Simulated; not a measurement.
# Co2Sb2S2, a composed functional: a self-consistent calculation at fixed positions

Program: an electronic-structure code (development build), plane waves with its own PAW datasets. The cell is strained, with displaced atoms. It was generated, and needn't be a real material.

## Input

Lengths are in Å, energies in eV and positions fractional. Keys for the starting density, mixing and convergence are left out.

```yaml
crystal:
  lattice:
    - [4.833872, 0.017144, 0.031585]
    - [0.020588, 5.742545, -0.035056]
    - [0.023385, -0.021613, 3.591636]
  atoms:
    - { symbol: Co, position: [0.276552, 0.991384, 0.009565], spin: 3.0 }
    - { symbol: Co, position: [0.710769, 0.481887, 0.492182], spin: 3.0 }
    - { symbol: Sb, position: [0.040439, 0.360742, 0.971612] }
    - { symbol: Sb, position: [0.949732, 0.889871, 0.528907] }
    - { symbol: S, position: [0.457278, 0.640046, 0.021331] }
    - { symbol: S, position: [0.542085, 0.159966, 0.476628] }
kpoints:
  mp_grid: { grid: [2, 2, 3], shift: [0, 0, 0] }
magnetization:
  spin_polarized: true
scf:
  occupations: { method: gaussian, width: 0.0274 }
hamiltonian:
  pseudopotentials: { kind: paw }
  xc: { exchange: pbesol, correlation: pbesol, exx: { coeff: 0.212 } }
basis:
  ecutwfc: 420
```

## Result

The hybrid ran on the mesh above. Its free energy and density were then corrected to a 4×3×5 mesh, by adding the change that a PBEsol run showed between the two meshes.

- Free energy: -24838.4659 eV per cell, -4139.7443 eV per atom (its zero depends on the PAW datasets)
- Valence electrons: 76
- k-points at the start of the run: 8
- Spin: collinear
- Total spin moment of the cell: about 0.3 μB

Electrons near each atom are the smooth valence density's integral over a sphere (radii in Å: Co 1.39, Sb 1.40, S 1.32). The spheres may overlap, only waves up to 11 Å⁻¹ are summed, and the values aren't ionic charges. The spin moments are the program's own, from other spheres that don't overlap.

| Atom | Electrons | Spin moment, μB |
|---|---|---|
| Co 1 | 17.27 | 0.24 |
| Co 2 | 17.39 | 0.19 |
| Sb 3 | 13.25 | -0.02 |
| Sb 4 | 13.23 | -0.03 |
| S 5 | 5.46 | 0.02 |
| S 6 | 5.63 | 0.02 |

Long-wave Fourier components of the smooth valence density, as its integral over the cell times exp(-iG·r), in electrons:

| h k l | d, Å | Re | Im |
|---|---|---|---|
| 0 1 0 | 5.742 | 1.21 | -2.89 |
| 1 0 0 | 4.833 | 8.23 | 0.42 |
| 1 1 0 | 3.711 | 2.28 | -22.9 |
| 1 -1 0 | 3.685 | 2.83 | -21.0 |
| 0 0 1 | 3.591 | 0.01 | 1.15 |
| 0 1 -1 | 3.062 | 9.78 | -6.14 |
| 0 1 1 | 3.028 | 10.0 | -5.92 |
| 1 0 1 | 2.901 | 0.91 | -26.5 |
| 0 2 0 | 2.871 | 23.0 | 16.4 |
| 1 0 -1 | 2.865 | 1.36 | -33.9 |
| 1 -1 1 | 2.595 | -14.1 | 13.8 |
| 1 1 1 | 2.583 | -14.9 | -15.0 |
| 1 1 -1 | 2.578 | -12.0 | -13.7 |
| 1 -1 -1 | 2.549 | -10.1 | 11.7 |

This state isn't known to be the ground state.
